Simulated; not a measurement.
# Yb3S3I3, PBE: a self-consistent calculation at fixed positions

Program: an electronic-structure code (development build), plane waves with its own PAW datasets. The cell is a known structure type with other elements put in, at an estimated volume. It was generated, and needn't be a real material.

## Input

Lengths are in Å, energies in eV and positions fractional. Keys for the starting density, mixing and convergence are left out.

```yaml
crystal:
  lattice:
    - [5.28080602, 9.1466204, 0.0]
    - [-5.28080602, 9.1466204, 0.0]
    - [0.0, 0.0, 4.11073649]
  atoms:
    - { symbol: Yb, position: [0.814, 0.365, 0.5], spin: 1.0 }
    - { symbol: Yb, position: [0.365, 0.821, 0.5], spin: 1.0 }
    - { symbol: Yb, position: [0.821, 0.814, 0.5], spin: 1.0 }
    - { symbol: S, position: [0.184, 0.184, 0.5], spin: 0.0 }
    - { symbol: S, position: [0.184, 0.632, 0.5], spin: 0.0 }
    - { symbol: S, position: [0.632, 0.184, 0.5], spin: 0.0 }
    - { symbol: I, position: [0.517, 0.981, 0.0], spin: 0.0 }
    - { symbol: I, position: [0.981, 0.502, 0.0], spin: 0.0 }
    - { symbol: I, position: [0.502, 0.517, 0.0], spin: 0.0 }
kpoints:
  mp_grid: { grid: [2, 2, 5], shift: [0.0, 0.0, 0.0] }
magnetization:
  spin_polarized: true
scf:
  occupations: { method: fermi_dirac }
hamiltonian:
  pseudopotentials: { kind: paw }
  xc: pbe
basis:
  ecutwfc: 420
```

## Result

- Free energy: -66632.9511 eV per cell, -7403.6612 eV per atom (its zero depends on the PAW datasets)
- Energy extrapolated to zero smearing: -66632.7301 eV per cell
- Valence electrons: 141
- k-points at the start of the run: 6
- Spin: collinear
- Total spin moment of the cell: about 2.5 μB

Electrons near each atom are the smooth valence density's integral over a sphere (radii in Å: Yb 1.40, S 1.32, I 1.40). The spheres may overlap, only waves up to 11 Å⁻¹ are summed, and the values aren't ionic charges. The spin moments are the program's own, from other spheres that don't overlap.

| Atom | Electrons | Spin moment, μB |
|---|---|---|
| Yb 1 | 21.82 | 0.05 |
| Yb 2 | 21.82 | 0.05 |
| Yb 3 | 21.82 | 0.05 |
| S 4 | 4.94 | 0.66 |
| S 5 | 4.94 | 0.66 |
| S 6 | 4.94 | 0.66 |
| I 7 | 15.01 | 0.04 |
| I 8 | 15.01 | 0.04 |
| I 9 | 15.01 | 0.04 |

Long-wave Fourier components of the smooth valence density, as its integral over the cell times exp(-iG·r), in electrons:

| h k l | d, Å | Re | Im |
|---|---|---|---|
| 0 1 0 | 9.147 | -11.6 | 21.8 |
| 1 0 0 | 9.147 | -11.6 | 21.8 |
| 1 1 0 | 9.147 | -11.6 | -21.8 |
| 1 2 0 | 5.281 | -36.6 | 0.87 |
| 1 -1 0 | 5.281 | -36.6 | 0.87 |
| 2 1 0 | 5.281 | -36.6 | -0.87 |
| 0 2 0 | 4.573 | 4.56 | 38.3 |
| 2 0 0 | 4.573 | 4.56 | 38.3 |
| 2 2 0 | 4.573 | 4.56 | -38.3 |
| 0 0 1 | 4.111 | -31.3 | 0.00 |
| 0 1 1 | 3.749 | -15.5 | -12.7 |
| 0 1 -1 | 3.749 | -15.5 | -12.7 |
| 1 0 1 | 3.749 | -15.5 | -12.7 |
| 1 0 -1 | 3.749 | -15.5 | -12.7 |

This state isn't known to be the ground state.
